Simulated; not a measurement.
# Al4Sr, PBE: a self-consistent calculation at fixed positions

Program: an electronic-structure code (development build), plane waves with its own PAW datasets. The cell is disordered. It was generated, and needn't be a real material.

## Input

Lengths are in Å, energies in eV and positions fractional. Keys for the starting density, mixing and convergence are left out.

```yaml
crystal:
  lattice:
    - [5.672669, -0.370304, 0.581935]
    - [0.100974, 4.76651, 0.092837]
    - [-0.108836, -0.106047, 4.459829]
  atoms:
    - { symbol: Al, position: [0.811396, 0.49638, 0.105274] }
    - { symbol: Al, position: [0.695649, 0.956095, 0.822197] }
    - { symbol: Al, position: [0.95175, 0.991349, 0.301905] }
    - { symbol: Al, position: [0.984221, 0.494617, 0.576259] }
    - { symbol: Sr, position: [0.33429, 0.410027, 0.019932] }
kpoints:
  mp_grid: { grid: [3, 4, 4], shift: [0.0, 0.0, 0.5] }
magnetization:
  spin_polarized: false
scf:
  occupations: { method: fermi_dirac }
  lower_state_search: "off"
hamiltonian:
  pseudopotentials: { kind: paw }
  xc: pbe
basis:
  ecutwfc: 420
```

## Result

- Free energy: -5692.2173 eV per cell, -1138.4435 eV per atom (its zero depends on the PAW datasets)
- Energy extrapolated to zero smearing: -5692.1722 eV per cell
- Valence electrons: 22
- k-points at the start of the run: 24
- Spin: not polarised

Electrons near each atom are the smooth valence density's integral over a sphere (radii in Å: Al 1.40, Sr 1.40). The spheres may overlap, only waves up to 11 Å⁻¹ are summed, and the values aren't ionic charges.

| Atom | Electrons |
|---|---|
| Al 1 | 2.37 |
| Al 2 | 2.02 |
| Al 3 | 2.13 |
| Al 4 | 2.27 |
| Sr 5 | 8.18 |

Long-wave Fourier components of the smooth valence density, as its integral over the cell times exp(-iG·r), in electrons:

| h k l | d, Å | Re | Im |
|---|---|---|---|
| 1 0 0 | 5.692 | 0.03 | -2.22 |
| 0 1 0 | 4.764 | -5.96 | -3.28 |
| 0 0 1 | 4.448 | 6.65 | -1.11 |
| 1 -1 0 | 3.730 | 4.52 | 2.92 |
| 1 0 1 | 3.647 | -4.46 | -4.44 |
| 1 1 0 | 3.581 | -1.22 | 5.58 |
| 1 0 -1 | 3.378 | -2.88 | -3.30 |
| 0 1 -1 | 3.254 | -3.69 | -3.19 |
| 0 1 1 | 3.249 | -4.62 | -2.02 |
| 1 -1 1 | 2.936 | 3.87 | 0.89 |
| 1 1 1 | 2.858 | 0.06 | 3.65 |
| 2 0 0 | 2.846 | -1.93 | 3.99 |
| 1 -1 -1 | 2.787 | 3.92 | 2.62 |
| 1 1 -1 | 2.725 | -0.38 | 4.32 |

This state isn't known to be the ground state.
